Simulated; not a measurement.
# Fe2LuSi2, r2SCAN: a self-consistent calculation at fixed positions

Program: an electronic-structure code (development build), plane waves with its own PAW datasets. The cell is a known structure type with other elements put in, then strained and with its atoms displaced. It was generated, and needn't be a real material.

## Input

Lengths are in Å, energies in eV and positions fractional. Keys for the starting density, mixing and convergence are left out.

```yaml
crystal:
  lattice:
    - [0.029487, 3.758837, 0.015958]
    - [3.711957, 0.029487, -0.006458]
    - [1.879294, 1.872982, -5.088056]
  atoms:
    - { symbol: Fe, position: [0.763614, 0.214855, 0.49524] }
    - { symbol: Fe, position: [0.250263, 0.727246, 0.510914] }
    - { symbol: Lu, position: [0.976733, 0.027534, 0.987888] }
    - { symbol: Si, position: [0.381776, 0.442221, 0.218336] }
    - { symbol: Si, position: [0.677557, 0.62572, 0.734639] }
kpoints:
  mp_grid: { grid: [5, 5, 4], shift: [0.0, 0.0, 0.0] }
magnetization:
  spin_polarized: false
scf:
  occupations: { method: fermi_dirac }
  lower_state_search: "off"
hamiltonian:
  pseudopotentials: { kind: paw }
  xc: r2scan
basis:
  ecutwfc: 500
```

## Result

- Free energy: -24994.8200 eV per cell, -4998.9640 eV per atom (its zero depends on the PAW datasets)
- Energy extrapolated to zero smearing: -24994.7251 eV per cell
- Valence electrons: 65
- k-points at the start of the run: 51
- Spin: not polarised

Electrons near each atom are the smooth valence density's integral over a sphere (radii in Å: Fe 1.40, Lu 1.40, Si 1.40). The spheres may overlap, only waves up to 11 Å⁻¹ are summed, and the values aren't ionic charges.

| Atom | Electrons |
|---|---|
| Fe 1 | 16.28 |
| Fe 2 | 16.36 |
| Lu 3 | 23.01 |
| Si 4 | 3.88 |
| Si 5 | 4.36 |

Long-wave Fourier components of the smooth valence density, as its integral over the cell times exp(-iG·r), in electrons:

| h k l | d, Å | Re | Im |
|---|---|---|---|
| 0 0 1 | 5.093 | -6.64 | 2.24 |
| 1 0 0 | 3.536 | 17.8 | 3.09 |
| 1 0 1 | 3.516 | 15.8 | 4.25 |
| 0 1 1 | 3.491 | 14.6 | -2.07 |
| 0 1 0 | 3.483 | 16.7 | -2.45 |
| 1 1 1 | 2.662 | -3.82 | -2.18 |
| 1 -1 0 | 2.620 | -4.26 | 9.71 |
| 0 0 2 | 2.546 | 34.5 | 1.12 |
| 1 0 -1 | 2.530 | 14.3 | 0.80 |
| 0 1 2 | 2.510 | 19.0 | 0.14 |
| 1 0 2 | 2.509 | 14.1 | 4.65 |
| 0 1 -1 | 2.501 | 15.5 | -3.95 |
| 1 1 0 | 2.362 | 33.8 | 2.31 |
| 1 1 2 | 2.356 | 33.7 | 3.77 |

This state isn't known to be the ground state.
